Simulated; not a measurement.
# Se2CeRb, PBE: a self-consistent calculation at fixed positions

Program: an electronic-structure code (development build), plane waves with its own PAW datasets. The cell is strained, with displaced atoms. It was generated, and needn't be a real material.

## Input

Lengths are in Å, energies in eV and positions fractional. Keys for the starting density, mixing and convergence are left out.

```yaml
crystal:
  lattice:
    - [2.178101, 3.788961, 0.021628]
    - [-2.138421, 3.766051, -0.006876]
    - [-2.100418, 1.263018, 7.712838]
  atoms:
    - { symbol: Se, position: [0.220322, 0.562445, 0.682758] }
    - { symbol: Se, position: [0.751115, 0.403442, 0.297779] }
    - { symbol: Ce, position: [0.463802, 0.994001, 0.509294] }
    - { symbol: Rb, position: [0.005665, 0.929137, 0.039759] }
kpoints:
  mp_grid: { grid: [5, 5, 3], shift: [0.5, 0.0, 0.5] }
magnetization:
  spin_polarized: true
scf:
  occupations: { method: cold, width: 0.0131 }
hamiltonian:
  pseudopotentials: { kind: paw }
  xc: pbe
basis:
  ecutwfc: 420
```

## Result

- Free energy: -20787.3213 eV per cell, -5196.8303 eV per atom (its zero depends on the PAW datasets)
- Energy extrapolated to zero smearing: -20787.3213 eV per cell
- Valence electrons: 53
- k-points at the start of the run: 38
- Spin: collinear
- Total spin moment of the cell: about 1.0 μB

Electrons near each atom are the smooth valence density's integral over a sphere (radii in Å: Se 1.40, Ce 1.40, Rb 1.40). The spheres may overlap, only waves up to 11 Å⁻¹ are summed, and the values aren't ionic charges. The spin moments are the program's own, from other spheres that don't overlap.

| Atom | Electrons | Spin moment, μB |
|---|---|---|
| Se 1 | 15.19 | -0.02 |
| Se 2 | 15.15 | -0.02 |
| Ce 3 | 9.38 | 0.93 |
| Rb 4 | 7.50 | 0.00 |

Long-wave Fourier components of the smooth valence density, as its integral over the cell times exp(-iG·r), in electrons:

| h k l | d, Å | Re | Im |
|---|---|---|---|
| 0 0 1 | 7.724 | -13.2 | -2.00 |
| 0 0 2 | 3.862 | -7.61 | -5.67 |
| 1 1 0 | 3.726 | 8.46 | 2.37 |
| 1 0 0 | 3.724 | 1.63 | -1.37 |
| 0 1 1 | 3.678 | -4.35 | 0.60 |
| 1 1 1 | 3.595 | -12.7 | -4.17 |
| 1 0 -1 | 3.566 | -12.8 | 2.09 |
| 0 1 0 | 3.561 | -10.7 | 0.11 |
| 1 0 1 | 3.176 | 29.5 | 2.68 |
| 1 1 -1 | 3.159 | 24.5 | 6.51 |
| 0 1 2 | 3.123 | 30.7 | 4.40 |
| 1 1 2 | 2.933 | 6.05 | 1.13 |
| 0 1 -1 | 2.920 | 15.0 | 2.90 |
| 1 0 -2 | 2.903 | 12.0 | -0.15 |

This state isn't known to be the ground state. An open f shell has many self-consistent states, and a run often ends in a higher one.
